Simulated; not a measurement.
# Li3GdBi2, PBE with spin-orbit coupling: a self-consistent calculation at fixed positions

Program: an electronic-structure code (development build), plane waves with its own PAW datasets. The cell is strained, with displaced atoms. It was generated, and needn't be a real material.

## Input

Lengths are in Å, energies in eV and positions fractional. Keys for the starting density, mixing and convergence are left out.

```yaml
crystal:
  lattice:
    - [4.570844, 0.04694, 0.023176]
    - [-2.244771, 4.087311, 0.045924]
    - [0.036769, 0.105361, 7.527088]
  atoms:
    - { symbol: Li, position: [0.376116, 0.628309, 0.661035] }
    - { symbol: Li, position: [0.611402, 0.292883, 0.353316] }
    - { symbol: Li, position: [0.945556, 0.014956, 0.509529] }
    - { symbol: Gd, position: [0.016204, 0.992399, 0.011338], spin: 7, spin_axis: [0.00488, 0.014, 0.99989] }
    - { symbol: Bi, position: [0.272425, 0.683239, 0.222586] }
    - { symbol: Bi, position: [0.647935, 0.340817, 0.77706] }
kpoints:
  mp_grid: { grid: [5, 5, 3], shift: [0.5, 0.0, 0.5] }
magnetization:
  noncollinear: true
  spin_orbit: true
scf:
  occupations: { method: fermi_dirac }
hamiltonian:
  pseudopotentials: { kind: paw_fr }
  xc: pbe
basis:
  ecutwfc: 420
```

## Result

- Free energy: -34836.2377 eV per cell, -5806.0396 eV per atom (its zero depends on the PAW datasets)
- Energy extrapolated to zero smearing: -34836.2139 eV per cell
- Valence electrons: 57
- k-points at the start of the run: 75
- Spin: spinor wavefunctions
- Total spin moment of the cell: about (-2.1, 3.1, 5.7) μB

Electrons near each atom are the smooth valence density's integral over a sphere (radii in Å: Li 1.40, Gd 1.40, Bi 1.40). The spheres may overlap, only waves up to 11 Å⁻¹ are summed, and the values aren't ionic charges. The spin moments are the program's own, under a smooth weight round each atom that overlaps its neighbours', so an atom can show some of a neighbour's spin and they needn't add up to the total.

| Atom | Electrons | Spin moment (x, y, z), μB |
|---|---|---|
| Li 1 | 2.82 | 0.00, 0.00, -0.01 |
| Li 2 | 2.66 | 0.00, 0.00, 0.00 |
| Li 3 | 2.46 | 0.00, 0.00, 0.00 |
| Gd 4 | 15.76 | -2.04, 2.94, 5.45 |
| Bi 5 | 13.11 | 0.00, 0.00, -0.01 |
| Bi 6 | 13.08 | 0.00, -0.01, -0.01 |

Long-wave Fourier components of the smooth valence density, as its integral over the cell times exp(-iG·r), in electrons:

| h k l | d, Å | Re | Im |
|---|---|---|---|
| 0 0 1 | 7.525 | 15.0 | -0.83 |
| 0 1 0 | 4.109 | 3.01 | 0.64 |
| 1 0 0 | 4.028 | 3.89 | -2.69 |
| 1 -1 0 | 3.961 | 1.27 | -4.98 |
| 0 0 2 | 3.762 | -5.88 | -1.90 |
| 0 1 1 | 3.649 | 23.4 | -1.46 |
| 1 0 1 | 3.584 | -4.11 | -7.25 |
| 0 1 -1 | 3.565 | -4.15 | 4.03 |
| 1 0 -1 | 3.519 | 24.7 | 2.69 |
| 1 -1 -1 | 3.512 | -1.68 | -7.66 |
| 1 -1 1 | 3.497 | 18.4 | 1.31 |
| 0 1 2 | 2.814 | 25.9 | -1.56 |
| 1 0 2 | 2.780 | 10.5 | -1.76 |
| 0 1 -2 | 2.737 | 11.1 | 0.96 |

This state isn't known to be the ground state.
